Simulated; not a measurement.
# MnSr11S12, PBE: a self-consistent calculation at fixed positions

Program: an electronic-structure code (development build), plane waves with its own PAW datasets. The cell is a crystal's, with a point defect. It was generated, and needn't be a real material.

## Input

Lengths are in Å, energies in eV and positions fractional. Keys for the starting density, mixing and convergence are left out.

```yaml
crystal:
  lattice:
    - [0.0, 6.10775951, 6.10775951]
    - [6.10775951, 0.0, 6.10775951]
    - [9.16163926, 9.16163926, 0.0]
  atoms:
    - { symbol: Mn, position: [0.0, 0.0, 0.0], spin: 5.0 }
    - { symbol: Sr, position: [0.0, 0.0, 0.333333333] }
    - { symbol: Sr, position: [0.0, 0.0, 0.666666667] }
    - { symbol: Sr, position: [0.0, 0.5, 0.0] }
    - { symbol: Sr, position: [0.0, 0.5, 0.333333333] }
    - { symbol: Sr, position: [0.0, 0.5, 0.666666667] }
    - { symbol: Sr, position: [0.5, 0.0, 0.0] }
    - { symbol: Sr, position: [0.5, 0.0, 0.333333333] }
    - { symbol: Sr, position: [0.5, 0.0, 0.666666667] }
    - { symbol: Sr, position: [0.5, 0.5, 0.0] }
    - { symbol: Sr, position: [0.5, 0.5, 0.333333333] }
    - { symbol: Sr, position: [0.5, 0.5, 0.666666667] }
    - { symbol: S, position: [0.25, 0.25, 0.166666667] }
    - { symbol: S, position: [0.25, 0.25, 0.5] }
    - { symbol: S, position: [0.25, 0.25, 0.833333333] }
    - { symbol: S, position: [0.25, 0.75, 0.166666667] }
    - { symbol: S, position: [0.25, 0.75, 0.5] }
    - { symbol: S, position: [0.25, 0.75, 0.833333333] }
    - { symbol: S, position: [0.75, 0.25, 0.166666667] }
    - { symbol: S, position: [0.75, 0.25, 0.5] }
    - { symbol: S, position: [0.75, 0.25, 0.833333333] }
    - { symbol: S, position: [0.75, 0.75, 0.166666667] }
    - { symbol: S, position: [0.75, 0.75, 0.5] }
    - { symbol: S, position: [0.75, 0.75, 0.833333333] }
kpoints:
  mp_grid: { grid: [3, 3, 2], shift: [0.5, 0.5, 0.5] }
magnetization:
  spin_polarized: true
scf:
  occupations: { method: fermi_dirac }
hamiltonian:
  pseudopotentials: { kind: paw }
  xc: pbe
basis:
  ecutwfc: 420
```

## Result

- Free energy: -53757.2031 eV per cell, -2239.8835 eV per atom (its zero depends on the PAW datasets)
- Energy extrapolated to zero smearing: -53757.2030 eV per cell
- Valence electrons: 197
- k-points at the start of the run: 6
- Spin: collinear
- Total spin moment of the cell: about 5.0 μB

Electrons near each atom are the smooth valence density's integral over a sphere (radii in Å: Mn 1.40, Sr 1.40, S 1.32). The spheres may overlap, only waves up to 11 Å⁻¹ are summed, and the values aren't ionic charges. The spin moments are the program's own, from other spheres that don't overlap.

| Atom | Electrons | Spin moment, μB |
|---|---|---|
| Mn 1 | 13.44 | 4.63 |
| Sr 2 | 8.01 | 0.00 |
| Sr 3 | 8.01 | 0.00 |
| Sr 4 | 8.01 | 0.00 |
| Sr 5 | 8.01 | 0.00 |
| Sr 6 | 8.01 | 0.00 |
| Sr 7 | 8.01 | 0.00 |
| Sr 8 | 8.01 | 0.00 |
| Sr 9 | 8.01 | 0.00 |
| Sr 10 | 8.01 | 0.00 |
| Sr 11 | 8.01 | 0.01 |
| Sr 12 | 8.01 | 0.01 |
| S 13 | 5.34 | 0.00 |
| S 14 | 5.34 | 0.00 |
| S 15 | 5.30 | 0.02 |
| S 16 | 5.30 | 0.02 |
| S 17 | 5.34 | 0.00 |
| S 18 | 5.30 | 0.02 |
| S 19 | 5.30 | 0.02 |
| S 20 | 5.34 | 0.00 |
| S 21 | 5.30 | 0.02 |
| S 22 | 5.30 | 0.02 |
| S 23 | 5.34 | 0.00 |
| S 24 | 5.34 | 0.00 |

Long-wave Fourier components of the smooth valence density, as its integral over the cell times exp(-iG·r), in electrons:

| h k l | d, Å | Re | Im |
|---|---|---|---|
| 0 0 1 | 10.579 | 5.21 | 0.00 |
| 1 1 1 | 7.480 | 5.35 | 0.00 |
| 0 1 0 | 7.053 | 5.40 | 0.00 |
| 1 0 0 | 7.053 | 5.40 | 0.00 |
| 1 0 1 | 7.053 | 5.36 | 0.00 |
| 0 1 1 | 7.053 | 5.36 | 0.00 |
| 1 1 0 | 6.108 | 5.40 | 0.00 |
| 1 1 2 | 6.108 | 5.48 | 0.00 |
| 0 0 2 | 5.290 | 5.57 | 0.00 |
| 0 1 -1 | 5.131 | 5.56 | 0.00 |
| 1 0 -1 | 5.131 | 5.56 | 0.00 |
| 1 0 2 | 5.131 | 5.49 | 0.00 |
| 0 1 2 | 5.131 | 5.49 | 0.00 |
| 1 -1 0 | 4.319 | 5.61 | 0.00 |

This state isn't known to be the ground state.
